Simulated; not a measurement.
# CrF6Mg, r2SCAN +U: a self-consistent calculation at fixed positions

Program: an electronic-structure code (development build), plane waves with its own PAW datasets. The cell is strained, with displaced atoms. It was generated, and needn't be a real material.

## Input

Lengths are in Å, energies in eV and positions fractional. Keys for the starting density, mixing and convergence are left out.

```yaml
crystal:
  lattice:
    - [5.17798, -0.003351, 0.002335]
    - [-2.591892, 4.486425, -0.001389]
    - [0.003943, -2.990051, 4.451298]
  atoms:
    - { symbol: Cr, position: [0.988967, 0.967288, 0.987627] }
    - { symbol: F, position: [0.258839, 0.934782, 0.796477] }
    - { symbol: F, position: [0.902384, 0.220974, 0.810891] }
    - { symbol: F, position: [0.72459, 0.583406, 0.807698] }
    - { symbol: F, position: [0.705593, 0.097693, 0.24392] }
    - { symbol: F, position: [0.137046, 0.878523, 0.195026] }
    - { symbol: F, position: [0.33106, 0.477461, 0.254853] }
    - { symbol: Mg, position: [0.436817, 0.016871, 0.505325] }
kpoints:
  mp_grid: { grid: [4, 5, 4], shift: [0.5, 0.5, 0.0] }
magnetization:
  spin_polarized: true
scf:
  occupations: { method: fermi_dirac }
hamiltonian:
  pseudopotentials: { kind: paw }
  xc: r2scan
  hubbard:
    projectors: all-electron-ortho-atomic
    sites: [{ species: Cr, l: d, u_eff: 2.83 }]
basis:
  ecutwfc: 500
```

## Result

- Free energy: -10169.3287 eV per cell, -1271.1661 eV per atom (its zero depends on the PAW datasets)
- Energy extrapolated to zero smearing: -10169.3284 eV per cell
- Valence electrons: 66
- k-points at the start of the run: 40
- Spin: collinear
- Total spin moment of the cell: about 2.0 μB

Electrons near each atom are the smooth valence density's integral over a sphere (radii in Å: Cr 1.40, F 0.96, Mg 1.40). The spheres may overlap, only waves up to 11 Å⁻¹ are summed, and the values aren't ionic charges. The spin moments are the program's own, from other spheres that don't overlap.

| Atom | Electrons | Spin moment, μB |
|---|---|---|
| Cr 1 | 16.37 | 1.34 |
| F 2 | 6.82 | 0.04 |
| F 3 | 6.67 | -0.04 |
| F 4 | 7.07 | 0.02 |
| F 5 | 6.72 | 0.00 |
| F 6 | 6.86 | 0.00 |
| F 7 | 6.74 | -0.01 |
| Mg 8 | 9.57 | 0.00 |

Eigenvalues of the Hubbard occupation matrices (spin up; spin down):

- Cr 1 3d: 0.28 0.30 0.36 0.96 0.96; 0.12 0.16 0.19 0.26 0.30

Long-wave Fourier components of the smooth valence density, as its integral over the cell times exp(-iG·r), in electrons:

| h k l | d, Å | Re | Im |
|---|---|---|---|
| 0 0 1 | 4.451 | 11.5 | 0.14 |
| 1 -1 0 | 4.252 | 0.62 | -7.07 |
| 0 1 -1 | 4.252 | 4.87 | 4.35 |
| 1 0 0 | 4.250 | 6.50 | -3.00 |
| 1 -1 1 | 3.725 | 23.4 | -0.45 |
| 0 1 0 | 3.723 | 22.3 | 0.46 |
| 1 0 -1 | 3.720 | 26.4 | -0.86 |
| 1 0 1 | 2.678 | 11.2 | 7.76 |
| 0 1 -2 | 2.678 | 9.01 | 3.81 |
| 1 -1 -1 | 2.677 | 7.07 | -1.07 |
| 1 -2 1 | 2.591 | 3.75 | -0.92 |
| 2 -1 0 | 2.589 | 2.99 | 1.03 |
| 1 1 -1 | 2.588 | -3.90 | 4.11 |
| 1 -1 2 | 2.296 | 2.55 | -2.26 |

This state isn't known to be the ground state.
